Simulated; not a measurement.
# Cs2Cr2Cl6, PBE: a self-consistent calculation at fixed positions

Program: an electronic-structure code (development build), plane waves with its own PAW datasets. The cell is strained, with displaced atoms. It was generated, and needn't be a real material.

## Input

Lengths are in Å, energies in eV and positions fractional. Keys for the starting density, mixing and convergence are left out.

```yaml
crystal:
  lattice:
    - [3.644342, 6.425424, -0.043672]
    - [-3.405909, 6.287765, -0.179248]
    - [0.116293, -0.110398, 6.11786]
  atoms:
    - { symbol: Cs, position: [0.303207, 0.350422, 0.748217] }
    - { symbol: Cs, position: [0.652647, 0.666426, 0.248747] }
    - { symbol: Cr, position: [0.978414, 0.027917, 0.043916] }
    - { symbol: Cr, position: [0.99625, 0.990899, 0.485891] }
    - { symbol: Cl, position: [0.161209, 0.708001, 0.314514] }
    - { symbol: Cl, position: [0.288037, 0.8799, 0.788288] }
    - { symbol: Cl, position: [0.179756, 0.155474, 0.267867] }
    - { symbol: Cl, position: [0.83728, 0.32465, 0.768968] }
    - { symbol: Cl, position: [0.67333, 0.181822, 0.280471] }
    - { symbol: Cl, position: [0.822189, 0.881303, 0.776554] }
kpoints:
  mp_grid: { grid: [3, 3, 3], shift: [0.5, 0.5, 0.0] }
magnetization:
  spin_polarized: false
scf:
  occupations: { method: fermi_dirac }
  lower_state_search: "off"
hamiltonian:
  pseudopotentials: { kind: paw }
  xc: pbe
basis:
  ecutwfc: 420
```

## Result

- Free energy: -24584.0701 eV per cell, -2458.4070 eV per atom (its zero depends on the PAW datasets)
- Energy extrapolated to zero smearing: -24583.8580 eV per cell
- Valence electrons: 88
- k-points at the start of the run: 14
- Spin: not polarised

Electrons near each atom are the smooth valence density's integral over a sphere (radii in Å: Cs 1.40, Cr 1.40, Cl 1.28). The spheres may overlap, only waves up to 11 Å⁻¹ are summed, and the values aren't ionic charges.

| Atom | Electrons |
|---|---|
| Cs 1 | 6.69 |
| Cs 2 | 6.69 |
| Cr 3 | 13.16 |
| Cr 4 | 13.61 |
| Cl 5 | 6.47 |
| Cl 6 | 6.22 |
| Cl 7 | 6.22 |
| Cl 8 | 6.22 |
| Cl 9 | 6.27 |
| Cl 10 | 6.22 |

Long-wave Fourier components of the smooth valence density, as its integral over the cell times exp(-iG·r), in electrons:

| h k l | d, Å | Re | Im |
|---|---|---|---|
| 1 1 0 | 6.350 | 27.5 | -0.75 |
| 1 0 0 | 6.264 | 26.2 | 0.64 |
| 0 0 1 | 6.112 | -1.45 | -4.09 |
| 0 1 0 | 6.059 | 27.7 | -2.90 |
| 1 1 -1 | 4.486 | 0.88 | 0.92 |
| 0 1 -1 | 4.417 | -1.07 | 1.09 |
| 1 0 1 | 4.412 | 0.44 | 1.30 |
| 1 0 -1 | 4.338 | -2.28 | 4.24 |
| 1 1 1 | 4.325 | -3.42 | -8.77 |
| 0 1 1 | 4.196 | 1.91 | -5.34 |
| 2 1 0 | 3.693 | 20.3 | 3.92 |
| 1 2 0 | 3.567 | 20.4 | 0.88 |
| 1 -1 0 | 3.521 | 19.7 | 1.71 |
| 2 1 -1 | 3.177 | -2.53 | 2.94 |

This state isn't known to be the ground state.
